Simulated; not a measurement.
# NdCsNb2O7, a composed functional: a self-consistent calculation at fixed positions

Program: an electronic-structure code (development build), plane waves with its own PAW datasets. The cell is a known structure type with other elements put in, at an estimated volume. It was generated, and needn't be a real material.

## Input

Lengths are in Å, energies in eV and positions fractional. Keys for the starting density, mixing and convergence are left out.

```yaml
crystal:
  lattice:
    - [3.917955, 0.0, 0.0]
    - [0.0, 3.917955, 0.0]
    - [0.0, 0.0, 11.188427]
  atoms:
    - { symbol: Nd, position: [0.0, 0.0, 0.0] }
    - { symbol: Cs, position: [0.0, 0.0, 0.5] }
    - { symbol: Nb, position: [0.5, 0.5, 0.20139] }
    - { symbol: Nb, position: [0.5, 0.5, 0.79861] }
    - { symbol: O, position: [0.0, 0.5, 0.1634] }
    - { symbol: O, position: [0.5, 0.0, 0.1634] }
    - { symbol: O, position: [0.0, 0.5, 0.8366] }
    - { symbol: O, position: [0.5, 0.0, 0.8366] }
    - { symbol: O, position: [0.5, 0.5, 0.3569] }
    - { symbol: O, position: [0.5, 0.5, 0.6431] }
    - { symbol: O, position: [0.5, 0.5, 0.0] }
kpoints:
  mp_grid: { grid: [5, 5, 2], shift: [0.0, 0.0, 0.5] }
magnetization:
  spin_polarized: false
scf:
  occupations: { method: fermi_dirac }
  lower_state_search: standard
hamiltonian:
  pseudopotentials: { kind: paw }
  xc: { exchange: r2scan, correlation: pbe }
basis:
  ecutwfc: 500
```

## Result

- Free energy: -26148.5274 eV per cell, -2377.1389 eV per atom (its zero depends on the PAW datasets)
- Energy extrapolated to zero smearing: -26148.3272 eV per cell
- Valence electrons: 91
- k-points at the start of the run: 25 (the crystal's symmetry wasn't imposed)
- Spin: not polarised

Electrons near each atom are the smooth valence density's integral over a sphere (radii in Å: Nd 1.40, Cs 1.40, Nb 1.40, O 0.95). The spheres may overlap, only waves up to 11 Å⁻¹ are summed, and the values aren't ionic charges.

| Atom | Electrons |
|---|---|
| Nd 1 | 11.27 |
| Cs 2 | 6.70 |
| Nb 3 | 12.25 |
| Nb 4 | 12.25 |
| O 5 | 5.82 |
| O 6 | 5.82 |
| O 7 | 5.82 |
| O 8 | 5.82 |
| O 9 | 5.80 |
| O 10 | 5.80 |
| O 11 | 5.73 |

Long-wave Fourier components of the smooth valence density, as the integral over the cell of the density times exp(-iG·r), in electrons:

| h k l | d, Å | Re | Im |
|---|---|---|---|
| 0 0 1 | 11.188 | 23.0 | 0.00 |
| 0 0 2 | 5.594 | -7.01 | 0.00 |
| 0 1 0 | 3.918 | -19.3 | 0.00 |
| 1 0 0 | 3.918 | -19.3 | 0.00 |
| 0 0 3 | 3.729 | -14.7 | 0.00 |
| 0 1 1 | 3.698 | 0.28 | 0.00 |
| 0 1 -1 | 3.698 | 0.28 | 0.00 |
| 1 0 1 | 3.698 | 0.28 | 0.00 |
| 1 0 -1 | 3.698 | 0.28 | 0.00 |
| 0 1 2 | 3.209 | 19.3 | 0.00 |
| 0 1 -2 | 3.209 | 19.3 | 0.00 |
| 1 0 2 | 3.209 | 19.3 | 0.00 |
| 1 0 -2 | 3.209 | 19.3 | 0.00 |
| 0 0 4 | 2.797 | -0.62 | 0.00 |

This state isn't known to be the ground state. Spin polarisation was switched off, and a magnetic state may lie much lower.
